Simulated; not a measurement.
# Mg7F16, r2SCAN: a self-consistent calculation at fixed positions

Program: an electronic-structure code (development build), plane waves with its own PAW datasets. The cell is a crystal's, with a point defect. It was generated, and needn't be a real material.

## Input

Lengths are in Å, energies in eV and positions fractional. Keys for the starting density, mixing and convergence are left out.

```yaml
crystal:
  lattice:
    - [4.68781943, 4.68781943, 0.0]
    - [-4.68781943, 4.68781943, 0.0]
    - [0.0, 0.0, 6.18792165]
  atoms:
    - { symbol: Mg, position: [0.0, 0.0, 0.5] }
    - { symbol: Mg, position: [0.5, 0.5, 0.0] }
    - { symbol: Mg, position: [0.5, 0.5, 0.5] }
    - { symbol: Mg, position: [0.5, 0.0, 0.25] }
    - { symbol: Mg, position: [0.5, 0.0, 0.75] }
    - { symbol: Mg, position: [0.0, 0.5, 0.25] }
    - { symbol: Mg, position: [0.0, 0.5, 0.75] }
    - { symbol: F, position: [0.322365289, 0.0, 0.0], spin: 0.3333 }
    - { symbol: F, position: [0.304, 0.0, 0.5] }
    - { symbol: F, position: [0.804, 0.5, 0.0] }
    - { symbol: F, position: [0.804, 0.5, 0.5] }
    - { symbol: F, position: [0.677634711, 0.0, 0.0], spin: 0.3333 }
    - { symbol: F, position: [0.696, 0.0, 0.5] }
    - { symbol: F, position: [0.196, 0.5, 0.0] }
    - { symbol: F, position: [0.196, 0.5, 0.5] }
    - { symbol: F, position: [0.5, 0.696, 0.25] }
    - { symbol: F, position: [0.5, 0.696, 0.75] }
    - { symbol: F, position: [0.0, 0.207812055, 0.265066397], spin: 0.3333 }
    - { symbol: F, position: [0.0, 0.207812055, 0.734933603], spin: 0.3333 }
    - { symbol: F, position: [0.5, 0.304, 0.25] }
    - { symbol: F, position: [0.5, 0.304, 0.75] }
    - { symbol: F, position: [0.0, 0.792187945, 0.265066397], spin: 0.3333 }
    - { symbol: F, position: [0.0, 0.792187945, 0.734933603], spin: 0.3333 }
kpoints:
  mp_grid: { grid: [3, 3, 3], shift: [0.0, 0.0, 0.0] }
magnetization:
  spin_polarized: true
scf:
  occupations: { method: fermi_dirac }
hamiltonian:
  pseudopotentials: { kind: paw }
  xc: r2scan
basis:
  ecutwfc: 500
```

## Result

- Free energy: -26472.4542 eV per cell, -1150.9763 eV per atom (its zero depends on the PAW datasets)
- Energy extrapolated to zero smearing: -26472.2942 eV per cell
- Valence electrons: 182
- k-points at the start of the run: 8
- Spin: collinear
- Total spin moment of the cell: about 1.9 μB

Electrons near each atom are the smooth valence density's integral over a sphere (radii in Å: Mg 1.40, F 0.96). The spheres may overlap, only waves up to 11 Å⁻¹ are summed, and the values aren't ionic charges. The spin moments are the program's own, from other spheres that don't overlap.

| Atom | Electrons | Spin moment, μB |
|---|---|---|
| Mg 1 | 9.72 | 0.00 |
| Mg 2 | 9.68 | 0.00 |
| Mg 3 | 9.69 | 0.00 |
| Mg 4 | 9.86 | 0.00 |
| Mg 5 | 9.86 | 0.00 |
| Mg 6 | 9.87 | 0.00 |
| Mg 7 | 9.87 | 0.00 |
| F 8 | 6.64 | 0.33 |
| F 9 | 6.78 | 0.02 |
| F 10 | 6.78 | 0.03 |
| F 11 | 6.77 | 0.07 |
| F 12 | 6.64 | 0.33 |
| F 13 | 6.78 | 0.02 |
| F 14 | 6.78 | 0.03 |
| F 15 | 6.77 | 0.07 |
| F 16 | 6.79 | 0.01 |
| F 17 | 6.79 | 0.01 |
| F 18 | 6.67 | 0.24 |
| F 19 | 6.67 | 0.24 |
| F 20 | 6.79 | 0.01 |
| F 21 | 6.79 | 0.01 |
| F 22 | 6.67 | 0.24 |
| F 23 | 6.67 | 0.24 |

Long-wave Fourier components of the smooth valence density, as its integral over the cell times exp(-iG·r), in electrons:

| h k l | d, Å | Re | Im |
|---|---|---|---|
| 0 1 0 | 6.630 | -10.9 | 0.00 |
| 1 0 0 | 6.630 | -10.3 | 0.00 |
| 0 0 1 | 6.188 | -11.3 | 0.00 |
| 1 1 0 | 4.688 | -11.4 | 0.00 |
| 1 -1 0 | 4.688 | -11.4 | 0.00 |
| 0 1 1 | 4.524 | -8.88 | 0.00 |
| 0 1 -1 | 4.524 | -8.88 | 0.00 |
| 1 0 1 | 4.524 | -11.8 | 0.00 |
| 1 0 -1 | 4.524 | -11.8 | 0.00 |
| 1 1 1 | 3.737 | -9.47 | 0.00 |
| 1 1 -1 | 3.737 | -9.47 | 0.00 |
| 1 -1 1 | 3.737 | -9.47 | 0.00 |
| 1 -1 -1 | 3.737 | -9.47 | 0.00 |
| 0 2 0 | 3.315 | 59.5 | 0.00 |

This state isn't known to be the ground state.
